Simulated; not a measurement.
# Li2O8P2Ni2, a composed functional: a self-consistent calculation at fixed positions

Program: an electronic-structure code (development build), plane waves with its own PAW datasets. The cell is strained, with displaced atoms. It was generated, and needn't be a real material.

## Input

Lengths are in Å, energies in eV and positions fractional. Keys for the starting density, mixing and convergence are left out.

```yaml
crystal:
  lattice:
    - [2.604287, 3.911994, -0.085704]
    - [2.617313, -3.920582, 0.141065]
    - [-0.063277, 0.170878, -5.893638]
  atoms:
    - { symbol: Li, position: [0.663037, 0.330693, 0.773275] }
    - { symbol: Li, position: [0.299911, 0.63943, 0.228503] }
    - { symbol: O, position: [0.239857, 0.763687, 0.954198] }
    - { symbol: O, position: [0.755653, 0.272779, 0.451914] }
    - { symbol: O, position: [0.735369, 0.226416, 0.057091] }
    - { symbol: O, position: [0.266936, 0.726514, 0.551615] }
    - { symbol: P, position: [0.356582, 0.634714, 0.760883] }
    - { symbol: P, position: [0.636022, 0.329066, 0.258746] }
    - { symbol: O, position: [0.681983, 0.719444, 0.743316] }
    - { symbol: O, position: [0.30402, 0.22648, 0.257333] }
    - { symbol: O, position: [0.796868, 0.738548, 0.241572] }
    - { symbol: O, position: [0.229345, 0.303031, 0.772273] }
    - { symbol: Ni, position: [0.047177, 0.025811, 0.026299] }
    - { symbol: Ni, position: [0.993523, 0.998884, 0.491403] }
kpoints:
  mp_grid: { grid: [4, 4, 3], shift: [0.5, 0.5, 0.0] }
magnetization:
  spin_polarized: false
scf:
  occupations: { method: fermi_dirac, width: 0.0137 }
  lower_state_search: "off"
hamiltonian:
  pseudopotentials: { kind: paw }
  xc: { exchange: r2scan, correlation: pbe }
basis:
  ecutwfc: 500
```

## Result

- Free energy: -18169.1735 eV per cell, -1297.7981 eV per atom (its zero depends on the PAW datasets)
- Energy extrapolated to zero smearing: -18169.1708 eV per cell
- Valence electrons: 100
- k-points at the start of the run: 24
- Spin: not polarised

Electrons near each atom are the smooth valence density's integral over a sphere (radii in Å: Li 1.40, O 0.95, P 1.39, Ni 1.38). The spheres may overlap, only waves up to 11 Å⁻¹ are summed, and the values aren't ionic charges.

| Atom | Electrons |
|---|---|
| Li 1 | 4.13 |
| Li 2 | 3.79 |
| O 3 | 6.15 |
| O 4 | 6.17 |
| O 5 | 6.17 |
| O 6 | 6.07 |
| P 7 | 12.04 |
| P 8 | 11.32 |
| O 9 | 6.11 |
| O 10 | 6.17 |
| O 11 | 5.83 |
| O 12 | 6.11 |
| Ni 13 | 18.52 |
| Ni 14 | 17.78 |

Long-wave Fourier components of the smooth valence density, as its integral over the cell times exp(-iG·r), in electrons:

| h k l | d, Å | Re | Im |
|---|---|---|---|
| 0 0 1 | 5.885 | 1.02 | -3.81 |
| 0 1 0 | 4.347 | 22.3 | -2.54 |
| 1 0 0 | 4.338 | 22.4 | -4.48 |
| 1 -1 0 | 3.911 | 24.7 | -1.90 |
| 0 1 -1 | 3.583 | 8.48 | 3.88 |
| 1 0 1 | 3.516 | 4.98 | -10.1 |
| 1 0 -1 | 3.468 | -5.88 | -0.89 |
| 0 1 1 | 3.416 | -5.17 | -8.66 |
| 1 -1 1 | 3.348 | -8.17 | -5.08 |
| 1 -1 -1 | 3.174 | 7.34 | -0.88 |
| 0 0 2 | 2.943 | 16.4 | -2.36 |
| 1 1 0 | 2.610 | 30.3 | -3.48 |
| 0 1 -2 | 2.495 | 26.0 | 1.58 |
| 1 0 2 | 2.452 | 26.8 | -4.68 |

This state isn't known to be the ground state.
